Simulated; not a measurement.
# SrSi2Co2, PBE +U with spin-orbit coupling: a self-consistent calculation at fixed positions

Program: an electronic-structure code (development build), plane waves with its own PAW datasets. The cell is a known structure type with other elements put in, at an estimated volume. It was generated, and needn't be a real material.

## Input

Lengths are in Å, energies in eV and positions fractional. Keys for the starting density, mixing and convergence are left out.

```yaml
crystal:
  lattice:
    - [0.0, 4.000155, 0.0]
    - [4.000155, 0.0, 0.0]
    - [2.000077, 2.000077, -5.017616]
  atoms:
    - { symbol: Sr, position: [0.0, 0.0, 0.0] }
    - { symbol: Si, position: [0.38, 0.38, 0.24] }
    - { symbol: Si, position: [0.62, 0.62, 0.76] }
    - { symbol: Co, position: [0.75, 0.25, 0.5], spin: 3, spin_axis: [-0.24296, 0.44438, -0.86226] }
    - { symbol: Co, position: [0.25, 0.75, 0.5], spin: 3, spin_axis: [-0.24296, 0.44438, -0.86226] }
kpoints:
  mp_grid: { grid: [5, 5, 4], shift: [0.5, 0.5, 0.0] }
magnetization:
  noncollinear: true
  spin_orbit: true
scf:
  occupations: { method: gaussian, width: 0.0149 }
hamiltonian:
  pseudopotentials: { kind: paw_fr }
  xc: pbe
  hubbard:
    projectors: all-electron-ortho-atomic
    sites: [{ species: Co, l: d, u_eff: 4.92 }]
basis:
  ecutwfc: 420
```

## Result

- Free energy: -15065.8621 eV per cell, -3013.1724 eV per atom (its zero depends on the PAW datasets)
- Energy extrapolated to zero smearing: -15065.8621 eV per cell
- Valence electrons: 52
- k-points at the start of the run: 100 (the crystal's symmetry wasn't imposed)
- Spin: spinor wavefunctions
- Total spin moment of the cell: about (0.0, 0.0, 0.0) μB

Electrons near each atom are the smooth valence density's integral over a sphere (radii in Å: Sr 1.40, Si 1.40, Co 1.39). The spheres may overlap, only waves up to 11 Å⁻¹ are summed, and the values aren't ionic charges. The spin moments are the program's own, under a smooth weight round each atom that overlaps its neighbours', so an atom can show some of a neighbour's spin and they needn't add up to the total.

| Atom | Electrons | Spin moment (x, y, z), μB |
|---|---|---|
| Sr 1 | 8.24 | 0.00, 0.00, 0.00 |
| Si 2 | 3.68 | 0.00, 0.00, 0.00 |
| Si 3 | 3.68 | 0.00, 0.00, 0.00 |
| Co 4 | 16.69 | -0.02, -0.02, 1.75 |
| Co 5 | 16.69 | 0.02, 0.02, -1.75 |

Eigenvalues of the Hubbard occupation matrices (spin and orbital together):

- Co 4 3d: 0.06 0.10 0.91 0.92 0.94 0.95 0.96 0.96 0.97 0.98
- Co 5 3d: 0.06 0.10 0.91 0.92 0.94 0.95 0.96 0.96 0.97 0.98

Long-wave Fourier components of the smooth valence density, as its integral over the cell times exp(-iG·r), in electrons:

| h k l | d, Å | Re | Im |
|---|---|---|---|
| 0 0 1 | 5.018 | -22.6 | 0.00 |
| 0 1 0 | 3.716 | 3.28 | 0.00 |
| 1 0 0 | 3.716 | 3.28 | 0.00 |
| 0 1 1 | 3.716 | 3.28 | 0.00 |
| 1 0 1 | 3.716 | 3.28 | 0.00 |
| 1 -1 0 | 2.829 | -18.2 | 0.00 |
| 1 1 1 | 2.829 | -18.3 | 0.00 |
| 0 1 -1 | 2.566 | 4.51 | 0.00 |
| 1 0 -1 | 2.566 | 4.51 | 0.00 |
| 0 1 2 | 2.566 | 4.51 | 0.00 |
| 1 0 2 | 2.566 | 4.51 | 0.00 |
| 0 0 2 | 2.509 | 25.1 | 0.00 |
| 1 1 0 | 2.464 | 26.0 | 0.00 |
| 1 -1 1 | 2.464 | 26.0 | 0.00 |

This state isn't known to be the ground state.
